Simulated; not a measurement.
# NbRu, a composed functional +U: a self-consistent calculation at fixed positions

Program: an electronic-structure code (development build), plane waves with its own PAW datasets. The cell matches entry 1538200 of the Crystallography Open Database, at 1.005 times its volume per atom.

## Input

Lengths are in Å, energies in eV and positions fractional. Keys for the starting density, mixing and convergence are left out.

```yaml
crystal:
  lattice:
    - [3.00489076, 0.0, 0.0]
    - [0.0, 3.00489076, 0.0]
    - [0.0, 0.0, 3.38551026]
  atoms:
    - { symbol: Nb, position: [0.0, 0.0, 0.0] }
    - { symbol: Ru, position: [0.5, 0.5, 0.5] }
kpoints:
  mp_grid: { grid: [6, 6, 5], shift: [0.5, 0.5, 0.0] }
magnetization:
  spin_polarized: false
scf:
  occupations: { method: cold, width: 0.237 }
  lower_state_search: "off"
hamiltonian:
  pseudopotentials: { kind: paw }
  xc: { exchange: rpw86, correlation: pbe }
  hubbard:
    projectors: all-electron-ortho-atomic
    sites: [{ species: Nb, l: d, u: 2.71, j: 0.73 }]
basis:
  ecutwfc: 420
```

## Result

- Free energy: -10511.5803 eV per cell, -5255.7901 eV per atom (its zero depends on the PAW datasets)
- Energy extrapolated to zero smearing: -10511.5762 eV per cell
- Valence electrons: 29
- k-points at the start of the run: 18
- Spin: not polarised

Electrons near each atom are the smooth valence density's integral over a sphere (radii in Å: Nb 1.40, Ru 1.40). The spheres may overlap, only waves up to 11 Å⁻¹ are summed, and the values aren't ionic charges.

| Atom | Electrons |
|---|---|
| Nb 1 | 11.57 |
| Ru 2 | 15.44 |

Eigenvalues of the Hubbard occupation matrices (for one spin):

- Nb 1 4d: 0.36 0.39 0.44 0.45 0.45

Long-wave Fourier components of the smooth valence density, as its integral over the cell times exp(-iG·r), in electrons:

| h k l | d, Å | Re | Im |
|---|---|---|---|
| 0 0 1 | 3.385 | -3.05 | 0.00 |
| 0 1 0 | 3.005 | -2.90 | 0.00 |
| 1 0 0 | 3.005 | -2.90 | 0.00 |
| 0 1 1 | 2.247 | 11.4 | 0.00 |
| 0 1 -1 | 2.247 | 11.4 | 0.00 |
| 1 0 1 | 2.247 | 11.4 | 0.00 |
| 1 0 -1 | 2.247 | 11.4 | 0.00 |
| 1 1 0 | 2.125 | 10.5 | 0.00 |
| 1 -1 0 | 2.125 | 10.5 | 0.00 |
| 1 1 1 | 1.800 | -1.75 | 0.00 |
| 1 1 -1 | 1.800 | -1.75 | 0.00 |
| 1 -1 1 | 1.800 | -1.75 | 0.00 |
| 1 -1 -1 | 1.800 | -1.75 | 0.00 |
| 0 0 2 | 1.693 | 6.67 | 0.00 |

This state isn't known to be the ground state.
